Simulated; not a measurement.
# MgCuF5, PBE: a self-consistent calculation at fixed positions

Program: an electronic-structure code (development build), plane waves with its own PAW datasets. The cell is a known structure type with other elements put in, then strained and with its atoms displaced. It was generated, and needn't be a real material.

## Input

Lengths are in Å, energies in eV and positions fractional. Keys for the starting density, mixing and convergence are left out.

```yaml
crystal:
  lattice:
    - [0.009018, -0.009357, 3.510348]
    - [3.66468, -3.071977, 1.77251]
    - [3.632452, 3.044427, -1.75401]
  atoms:
    - { symbol: Mg, position: [0.990318, 0.016722, 0.996817] }
    - { symbol: Cu, position: [0.988592, 0.491701, 0.512518] }
    - { symbol: F, position: [0.013688, 0.746893, 0.735914] }
    - { symbol: F, position: [0.018813, 0.250574, 0.259375] }
    - { symbol: F, position: [0.492105, 0.494861, 0.47187] }
    - { symbol: F, position: [0.694918, 0.798137, 0.212907] }
    - { symbol: F, position: [0.322821, 0.201261, 0.798709] }
kpoints:
  mp_grid: { grid: [6, 4, 4], shift: [0.5, 0.5, 0.5] }
magnetization:
  spin_polarized: false
scf:
  occupations: { method: fermi_dirac }
  lower_state_search: "off"
hamiltonian:
  pseudopotentials: { kind: paw }
  xc: pbe
basis:
  ecutwfc: 420
```

## Result

- Free energy: -12591.0172 eV per cell, -1798.7167 eV per atom (its zero depends on the PAW datasets)
- Energy extrapolated to zero smearing: -12590.9472 eV per cell
- Valence electrons: 64
- k-points at the start of the run: 48
- Spin: not polarised

Electrons near each atom are the smooth valence density's integral over a sphere (radii in Å: Mg 1.40, Cu 1.40, F 0.96). The spheres may overlap, only waves up to 11 Å⁻¹ are summed, and the values aren't ionic charges.

| Atom | Electrons |
|---|---|
| Mg 1 | 9.69 |
| Cu 2 | 21.18 |
| F 3 | 6.78 |
| F 4 | 6.79 |
| F 5 | 6.83 |
| F 6 | 6.73 |
| F 7 | 6.79 |

Long-wave Fourier components of the smooth valence density, as its integral over the cell times exp(-iG·r), in electrons:

| h k l | d, Å | Re | Im |
|---|---|---|---|
| 0 1 0 | 4.701 | -11.0 | -1.90 |
| 0 0 1 | 4.666 | -12.0 | 0.16 |
| 0 1 1 | 3.648 | 28.5 | -0.52 |
| 1 1 0 | 3.170 | -13.2 | -1.03 |
| 1 0 -1 | 3.157 | -13.5 | -2.30 |
| 0 1 -1 | 3.053 | 28.5 | -0.22 |
| 1 1 -1 | 3.050 | 24.8 | 1.80 |
| 1 0 0 | 3.036 | 22.5 | 0.29 |
| 0 2 0 | 2.350 | 6.38 | 0.09 |
| 1 2 0 | 2.350 | 2.84 | 1.64 |
| 1 1 1 | 2.335 | 1.83 | 0.24 |
| 1 -1 -1 | 2.333 | 1.06 | 4.13 |
| 0 0 2 | 2.333 | 5.93 | 0.16 |
| 1 0 -2 | 2.331 | 3.72 | 5.58 |

This state isn't known to be the ground state.
